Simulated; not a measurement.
# FeSnRu2, LDA +U with spin-orbit coupling: a self-consistent calculation at fixed positions

Program: an electronic-structure code (development build), plane waves with its own PAW datasets. The cell matches entry 1523355 of the Crystallography Open Database, at 1.043 times its volume per atom.

## Input

Lengths are in Å, energies in eV and positions fractional. Keys for the starting density, mixing and convergence are left out.

```yaml
crystal:
  lattice:
    - [0.0, 3.145125, 3.145125]
    - [3.145125, 0.0, 3.145125]
    - [3.145125, 3.145125, 0.0]
  atoms:
    - { symbol: Fe, position: [0.0, 0.0, 0.0], spin: 4, spin_axis: [0.0, 0.70711, 0.70711] }
    - { symbol: Sn, position: [0.5, 0.5, 0.5] }
    - { symbol: Ru, position: [0.25, 0.25, 0.25], spin: 2, spin_axis: [0.0, 0.70711, 0.70711] }
    - { symbol: Ru, position: [0.75, 0.75, 0.75], spin: 2, spin_axis: [0.0, 0.70711, 0.70711] }
kpoints:
  mp_grid: { grid: [5, 5, 5], shift: [0.0, 0.0, 0.0] }
magnetization:
  noncollinear: true
  spin_orbit: true
scf:
  occupations: { method: fermi_dirac, width: 0.0741 }
hamiltonian:
  pseudopotentials: { kind: paw_fr }
  xc: lda
  hubbard:
    projectors: all-electron-ortho-atomic
    sites: [{ species: Fe, l: d, u_eff: 5.86 }]
basis:
  ecutwfc: 420
```

## Result

- Free energy: -21817.8920 eV per cell, -5454.4730 eV per atom (its zero depends on the PAW datasets)
- Energy extrapolated to zero smearing: -21817.8693 eV per cell
- Valence electrons: 62
- k-points at the start of the run: 27
- Spin: spinor wavefunctions
- Total spin moment of the cell: about (0.0, 3.1, 3.1) μB

Electrons near each atom are the smooth valence density's integral over a sphere (radii in Å: Fe 1.40, Sn 1.40, Ru 1.40). The spheres may overlap, only waves up to 11 Å⁻¹ are summed, and the values aren't ionic charges. The spin moments are the program's own, under a smooth weight round each atom that overlaps its neighbours', so an atom can show some of a neighbour's spin and they needn't add up to the total.

| Atom | Electrons | Spin moment (x, y, z), μB |
|---|---|---|
| Fe 1 | 15.42 | 0.00, 2.32, 2.32 |
| Sn 2 | 12.62 | 0.00, 0.01, 0.01 |
| Ru 3 | 15.16 | 0.00, 0.26, 0.26 |
| Ru 4 | 15.16 | 0.00, 0.26, 0.26 |

Eigenvalues of the Hubbard occupation matrices (spin and orbital together):

- Fe 1 3d: 0.05 0.05 0.24 0.36 0.73 0.98 0.98 0.98 1.00 1.00

Long-wave Fourier components of the smooth valence density, as its integral over the cell times exp(-iG·r), in electrons:

| h k l | d, Å | Re | Im |
|---|---|---|---|
| 0 0 1 | 3.632 | 3.03 | 0.00 |
| 0 1 0 | 3.632 | 3.03 | 0.00 |
| 1 0 0 | 3.632 | 3.03 | 0.00 |
| 1 1 1 | 3.632 | 3.03 | 0.00 |
| 0 1 1 | 3.145 | -0.05 | 0.00 |
| 1 0 1 | 3.145 | -0.04 | 0.00 |
| 1 1 0 | 3.145 | -0.04 | 0.00 |
| 0 1 -1 | 2.224 | 28.7 | 0.00 |
| 1 0 -1 | 2.224 | 28.7 | 0.00 |
| 1 1 2 | 2.224 | 28.7 | 0.00 |
| 1 2 1 | 2.224 | 28.7 | 0.00 |
| 1 -1 0 | 2.224 | 28.7 | 0.00 |
| 2 1 1 | 2.224 | 28.7 | 0.00 |
| 0 1 2 | 1.897 | 3.10 | 0.00 |

This state isn't known to be the ground state.
